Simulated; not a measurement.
# NiF6Na2, LDA +U: a self-consistent calculation at fixed positions

Program: an electronic-structure code (development build), plane waves with its own PAW datasets. The cell is a known structure type with other elements put in, at an estimated volume. It was generated, and needn't be a real material.

## Input

Lengths are in Å, energies in eV and positions fractional. Keys for the starting density, mixing and convergence are left out.

```yaml
crystal:
  lattice:
    - [2.77684793, 4.80963803, 0.0]
    - [-2.77684793, 4.80963803, 0.0]
    - [0.0, 0.0, 4.34071985]
  atoms:
    - { symbol: Ni, position: [0.0, 0.0, 0.0] }
    - { symbol: F, position: [0.16, 0.68, 0.198] }
    - { symbol: F, position: [0.16, 0.16, 0.198] }
    - { symbol: F, position: [0.68, 0.16, 0.198] }
    - { symbol: F, position: [0.84, 0.32, 0.802] }
    - { symbol: F, position: [0.32, 0.84, 0.802] }
    - { symbol: F, position: [0.84, 0.84, 0.802] }
    - { symbol: Na, position: [0.3333, 0.3334, 0.692] }
    - { symbol: Na, position: [0.6667, 0.6666, 0.308] }
kpoints:
  mp_grid: { grid: [4, 4, 4], shift: [0.0, 0.0, 0.5] }
magnetization:
  spin_polarized: true
  magnetic_field: 10.91
scf:
  occupations: { method: gaussian, width: 0.0216 }
hamiltonian:
  pseudopotentials: { kind: paw }
  xc: lda
  hubbard:
    projectors: all-electron-ortho-atomic
    sites: [{ species: Ni, l: d, u: 5.34, j: 0.63 }]
basis:
  ecutwfc: 420
```

## Result

- Free energy: -13467.9125 eV per cell, -1496.4347 eV per atom (its zero depends on the PAW datasets)
- Energy extrapolated to zero smearing: -13467.9125 eV per cell
- Valence electrons: 78
- k-points at the start of the run: 20
- Spin: collinear, with every site's spin moment under 0.01 μB

Electrons near each atom are the smooth valence density's integral over a sphere (radii in Å: Ni 1.38, F 0.96, Na 1.40). The spheres may overlap, only waves up to 11 Å⁻¹ are summed, and the values aren't ionic charges.

| Atom | Electrons |
|---|---|
| Ni 1 | 20.18 |
| F 2 | 6.67 |
| F 3 | 6.67 |
| F 4 | 6.67 |
| F 5 | 6.67 |
| F 6 | 6.67 |
| F 7 | 6.67 |
| Na 8 | 8.10 |
| Na 9 | 8.10 |

Eigenvalues of the Hubbard occupation matrices (spin up; spin down):

- Ni 1 3d: 0.49 0.49 1.00 1.00 1.00; 0.49 0.49 1.00 1.00 1.00

Long-wave Fourier components of the smooth valence density, as the integral over the cell of the density times exp(-iG·r), in electrons:

| h k l | d, Å | Re | Im |
|---|---|---|---|
| 0 1 0 | 4.810 | 16.2 | 0.00 |
| 1 0 0 | 4.810 | 16.2 | 0.00 |
| 1 1 0 | 4.810 | 16.2 | 0.00 |
| 0 0 1 | 4.341 | 21.9 | 0.00 |
| 0 1 1 | 3.222 | 21.0 | 0.00 |
| 0 1 -1 | 3.222 | 15.7 | 0.00 |
| 1 0 1 | 3.222 | 21.0 | 0.00 |
| 1 0 -1 | 3.222 | 15.6 | 0.00 |
| 1 1 1 | 3.222 | 15.6 | 0.00 |
| 1 1 -1 | 3.222 | 21.0 | 0.00 |
| 1 -1 0 | 2.777 | 15.3 | 0.00 |
| 1 2 0 | 2.777 | 15.3 | 0.00 |
| 2 1 0 | 2.777 | 15.3 | 0.00 |
| 0 2 0 | 2.405 | -8.20 | 0.00 |

This state isn't known to be the ground state.
